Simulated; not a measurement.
# Be3P3Ti3, PBE: a self-consistent calculation at fixed positions

Program: an electronic-structure code (development build), plane waves with its own PAW datasets. The cell is a known structure type with other elements put in, then strained and with its atoms displaced. It was generated, and needn't be a real material.

## Input

Lengths are in Å, energies in eV and positions fractional. Keys for the starting density, mixing and convergence are left out.

```yaml
crystal:
  lattice:
    - [6.098878, -0.237203, -0.095536]
    - [-3.254863, 5.431161, 0.032007]
    - [-0.049107, -0.009355, 3.110939]
  atoms:
    - { symbol: Be, position: [0.256746, 0.971452, 0.986749] }
    - { symbol: Be, position: [0.744347, 0.735537, 0.985988] }
    - { symbol: Be, position: [0.988291, 0.237764, 0.00528] }
    - { symbol: P, position: [0.341512, 0.678948, 0.98418] }
    - { symbol: P, position: [0.65299, 0.313677, 0.05212] }
    - { symbol: Ti, position: [0.570883, 0.967959, 0.467545] }
    - { symbol: Ti, position: [0.428, 0.413471, 0.510086] }
    - { symbol: Ti, position: [0.007711, 0.578815, 0.563623] }
    - { symbol: P, position: [0.984747, 0.992826, 0.452853] }
kpoints:
  mp_grid: { grid: [4, 4, 6], shift: [0.5, 0.5, 0.0] }
magnetization:
  spin_polarized: false
scf:
  occupations: { method: fermi_dirac, width: 0.014 }
  lower_state_search: "off"
hamiltonian:
  pseudopotentials: { kind: paw }
  xc: pbe
basis:
  ecutwfc: 420
```

## Result

- Free energy: -10047.6876 eV per cell, -1116.4097 eV per atom (its zero depends on the PAW datasets)
- Energy extrapolated to zero smearing: -10047.6855 eV per cell
- Valence electrons: 57
- k-points at the start of the run: 48
- Spin: not polarised

Electrons near each atom are the smooth valence density's integral over a sphere (radii in Å: Be 1.31, P 1.39, Ti 1.40). The spheres may overlap, only waves up to 11 Å⁻¹ are summed, and the values aren't ionic charges.

| Atom | Electrons |
|---|---|
| Be 1 | 2.44 |
| Be 2 | 2.52 |
| Be 3 | 2.35 |
| P 4 | 5.61 |
| P 5 | 5.28 |
| Ti 6 | 11.82 |
| Ti 7 | 11.42 |
| Ti 8 | 11.57 |
| P 9 | 5.12 |

Long-wave Fourier components of the smooth valence density, as its integral over the cell times exp(-iG·r), in electrons:

| h k l | d, Å | Re | Im |
|---|---|---|---|
| 1 -1 0 | 5.462 | -6.31 | 0.98 |
| 0 1 0 | 5.300 | -5.62 | 1.98 |
| 1 0 0 | 5.108 | -7.23 | -0.17 |
| 1 -2 0 | 3.164 | -1.80 | 15.4 |
| 0 0 1 | 3.110 | -18.1 | 0.98 |
| 2 -1 0 | 3.041 | -5.46 | -10.4 |
| 1 1 0 | 2.957 | -4.54 | 10.8 |
| 1 -1 -1 | 2.731 | 0.16 | 0.37 |
| 2 -2 0 | 2.731 | 12.6 | -2.19 |
| 1 0 -1 | 2.693 | 1.89 | -3.08 |
| 0 1 -1 | 2.691 | 4.08 | 3.61 |
| 1 -1 1 | 2.674 | 3.34 | -1.77 |
| 0 1 1 | 2.673 | 1.35 | -5.03 |
| 0 2 0 | 2.650 | 11.9 | 3.03 |

This state isn't known to be the ground state.
